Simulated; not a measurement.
# Cd2Cl2O2H2, r2SCAN0: a self-consistent calculation at fixed positions

Program: an electronic-structure code (development build), plane waves with its own PAW datasets. The cell is strained, with displaced atoms. It was generated, and needn't be a real material.

## Input

Lengths are in Å, energies in eV and positions fractional. Keys for the starting density, mixing and convergence are left out.

```yaml
crystal:
  lattice:
    - [1.861964, 3.197704, -0.014127]
    - [-1.878032, 3.206981, 0.008431]
    - [-0.063297, -0.009228, 10.40368]
  atoms:
    - { symbol: Cd, position: [0.372001, 0.31371, 0.99597] }
    - { symbol: Cd, position: [0.671399, 0.663105, 0.502517] }
    - { symbol: Cl, position: [0.337229, 0.34828, 0.340909] }
    - { symbol: Cl, position: [0.703188, 0.651855, 0.832978] }
    - { symbol: O, position: [0.016194, 0.002301, 0.104584] }
    - { symbol: O, position: [0.978483, 0.009991, 0.599304] }
    - { symbol: H, position: [0.01493, 0.021509, 0.003512] }
    - { symbol: H, position: [0.021287, 0.979302, 0.495229] }
kpoints:
  mp_grid: { grid: [4, 4, 1], shift: [0, 0, 0] }
magnetization:
  spin_polarized: false
scf:
  occupations: { method: fermi_dirac }
hamiltonian:
  pseudopotentials: { kind: paw }
  xc: r2scan0
basis:
  ecutwfc: 500
```

## Result

The hybrid ran on the mesh above. Its free energy and density were then corrected to a 6×6×2 mesh, by adding the change that an r2SCAN run showed between the two meshes.

- Free energy: -19872.1961 eV per cell, -2484.0245 eV per atom (its zero depends on the PAW datasets)
- Valence electrons: 68
- k-points at the start of the run: 10
- Spin: not polarised

Electrons near each atom are the smooth valence density's integral over a sphere (radii in Å: Cd 1.40, Cl 1.28, O 0.95, H 0.66). The spheres may overlap, only waves up to 11 Å⁻¹ are summed, and the values aren't ionic charges.

| Atom | Electrons |
|---|---|
| Cd 1 | 18.53 |
| Cd 2 | 18.57 |
| Cl 3 | 6.21 |
| Cl 4 | 6.20 |
| O 5 | 5.69 |
| O 6 | 5.68 |
| H 7 | 0.93 |
| H 8 | 0.85 |

Long-wave Fourier components of the smooth valence density, as its integral over the cell times exp(-iG·r), in electrons:

| h k l | d, Å | Re | Im |
|---|---|---|---|
| 0 0 1 | 10.403 | -0.42 | 0.74 |
| 0 0 2 | 5.202 | 33.5 | -0.37 |
| 0 0 3 | 3.468 | -0.55 | 1.26 |
| 0 1 0 | 3.237 | -6.76 | -1.30 |
| 1 0 0 | 3.223 | -9.07 | 2.68 |
| 1 1 0 | 3.202 | -6.01 | 0.96 |
| 0 1 1 | 3.099 | -3.02 | -21.6 |
| 1 0 -1 | 3.088 | 3.62 | -19.4 |
| 0 1 -1 | 3.082 | 6.56 | -20.7 |
| 1 0 1 | 3.068 | -8.66 | -19.0 |
| 1 1 -1 | 3.062 | -3.47 | 21.3 |
| 1 1 1 | 3.059 | 5.65 | 19.1 |
| 0 1 2 | 2.760 | -5.78 | -12.5 |
| 1 0 -2 | 2.753 | -11.1 | 12.2 |

This state isn't known to be the ground state.
